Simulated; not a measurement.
# Cl6GeRb2, r2SCAN: a self-consistent calculation at fixed positions

Program: an electronic-structure code (development build), plane waves with its own PAW datasets. The cell is a crystal's, with a point defect. It was generated, and needn't be a real material.

## Input

Lengths are in Å, energies in eV and positions fractional. Keys for the starting density, mixing and convergence are left out.

```yaml
crystal:
  lattice:
    - [-0.359805, 4.902412, 4.955063]
    - [5.138202, -0.367126, 4.962384]
    - [5.060494, 4.832025, -0.289418]
  atoms:
    - { symbol: Cl, position: [0.030556, 0.957506, 0.998918] }
    - { symbol: Cl, position: [0.768349, 0.247093, 0.272244] }
    - { symbol: Cl, position: [0.240407, 0.758768, 0.278369] }
    - { symbol: Ge, position: [0.254893, 0.69663, 0.784488] }
    - { symbol: Cl, position: [0.733743, 0.241786, 0.772306] }
    - { symbol: Cl, position: [0.257428, 0.243471, 0.741618] }
    - { symbol: Cl, position: [0.747256, 0.78628, 0.251811] }
    - { symbol: Rb, position: [0.244216, 0.26854, 0.243145] }
    - { symbol: Rb, position: [0.737013, 0.740519, 0.752164] }
kpoints:
  mp_grid: { grid: [3, 3, 3], shift: [0.5, 0.5, 0.0] }
magnetization:
  spin_polarized: false
scf:
  occupations: { method: fermi_dirac }
  lower_state_search: "off"
hamiltonian:
  pseudopotentials: { kind: paw }
  xc: r2scan
basis:
  ecutwfc: 500
```

## Result

- Free energy: -17365.1506 eV per cell, -1929.4612 eV per atom (its zero depends on the PAW datasets)
- Energy extrapolated to zero smearing: -17365.0521 eV per cell
- Valence electrons: 74
- k-points at the start of the run: 14
- Spin: not polarised

Electrons near each atom are the smooth valence density's integral over a sphere (radii in Å: Cl 1.28, Ge 1.40, Rb 1.40). The spheres may overlap, only waves up to 11 Å⁻¹ are summed, and the values aren't ionic charges.

| Atom | Electrons |
|---|---|
| Cl 1 | 6.04 |
| Cl 2 | 6.12 |
| Cl 3 | 6.10 |
| Ge 4 | 12.29 |
| Cl 5 | 6.08 |
| Cl 6 | 6.07 |
| Cl 7 | 6.09 |
| Rb 8 | 7.44 |
| Rb 9 | 7.43 |

Long-wave Fourier components of the smooth valence density, as the integral over the cell of the density times exp(-iG·r), in electrons:

| h k l | d, Å | Re | Im |
|---|---|---|---|
| 0 1 0 | 6.108 | 2.58 | 6.71 |
| 1 0 0 | 6.081 | 4.99 | -7.26 |
| 0 0 1 | 5.985 | 7.28 | 6.00 |
| 1 1 1 | 5.546 | 4.64 | 6.61 |
| 0 1 1 | 5.258 | -3.12 | -1.65 |
| 1 1 0 | 5.091 | 9.31 | 5.04 |
| 1 0 1 | 5.030 | 9.05 | -5.30 |
| 1 -1 0 | 3.804 | -0.29 | 3.32 |
| 1 0 -1 | 3.768 | -0.53 | -0.05 |
| 0 1 -1 | 3.694 | 10.2 | 6.45 |
| 1 2 1 | 3.556 | 0.30 | -0.92 |
| 1 1 2 | 3.486 | -0.34 | 5.44 |
| 2 1 1 | 3.472 | 11.3 | 0.53 |
| 1 -1 -1 | 3.263 | 3.33 | 4.09 |

This state isn't known to be the ground state.
